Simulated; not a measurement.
# Hg2Cl2S2, PBE: a self-consistent calculation at fixed positions

Program: an electronic-structure code (development build), plane waves with its own PAW datasets. The cell is a known structure type with other elements put in, at an estimated volume. It was generated, and needn't be a real material.

## Input

Lengths are in Å, energies in eV and positions fractional. Keys for the starting density, mixing and convergence are left out.

```yaml
crystal:
  lattice:
    - [6.171045, 0.0, 0.0]
    - [0.0, 4.229592, 0.0]
    - [-0.200485, 0.0, 8.635154]
  atoms:
    - { symbol: Hg, position: [0.049, 0.25, 0.202] }
    - { symbol: Hg, position: [0.951, 0.75, 0.798] }
    - { symbol: Cl, position: [0.737, 0.25, 0.027] }
    - { symbol: Cl, position: [0.263, 0.75, 0.973] }
    - { symbol: S, position: [0.351, 0.25, 0.364] }
    - { symbol: S, position: [0.649, 0.75, 0.636] }
kpoints:
  mp_grid: { grid: [3, 4, 2], shift: [0.5, 0.5, 0.5] }
magnetization:
  spin_polarized: false
scf:
  occupations: { method: fermi_dirac, width: 0.0499 }
  lower_state_search: "off"
hamiltonian:
  pseudopotentials: { kind: paw }
  xc: pbe
basis:
  ecutwfc: 420
```

## Result

- Free energy: -31588.9680 eV per cell, -5264.8280 eV per atom (its zero depends on the PAW datasets)
- Energy extrapolated to zero smearing: -31588.9266 eV per cell
- Valence electrons: 66
- k-points at the start of the run: 6
- Spin: not polarised

Electrons near each atom are the smooth valence density's integral over a sphere (radii in Å: Hg 1.40, Cl 1.28, S 1.32). The spheres may overlap, only waves up to 11 Å⁻¹ are summed, and the values aren't ionic charges.

| Atom | Electrons |
|---|---|
| Hg 1 | 18.57 |
| Hg 2 | 18.57 |
| Cl 3 | 6.14 |
| Cl 4 | 6.14 |
| S 5 | 5.02 |
| S 6 | 5.02 |

Long-wave Fourier components of the smooth valence density, as its integral over the cell times exp(-iG·r), in electrons:

| h k l | d, Å | Re | Im |
|---|---|---|---|
| 0 0 1 | 8.635 | 16.7 | 0.00 |
| 1 0 0 | 6.169 | 26.5 | 0.00 |
| 1 0 -1 | 5.076 | 25.1 | 0.00 |
| 1 0 1 | 4.966 | -1.25 | 0.00 |
| 0 0 2 | 4.318 | -17.2 | 0.00 |
| 0 1 1 | 3.798 | -34.8 | 0.00 |
| 0 1 -1 | 3.798 | 34.8 | 0.00 |
| 1 0 -2 | 3.577 | -25.4 | 0.00 |
| 1 0 2 | 3.499 | -18.6 | 0.00 |
| 1 1 0 | 3.489 | -5.26 | 0.00 |
| 1 -1 0 | 3.489 | 5.26 | 0.00 |
| 1 1 -1 | 3.249 | 29.7 | 0.00 |
| 1 -1 -1 | 3.249 | -29.7 | 0.00 |
| 1 1 1 | 3.220 | -13.2 | 0.00 |

This state isn't known to be the ground state.
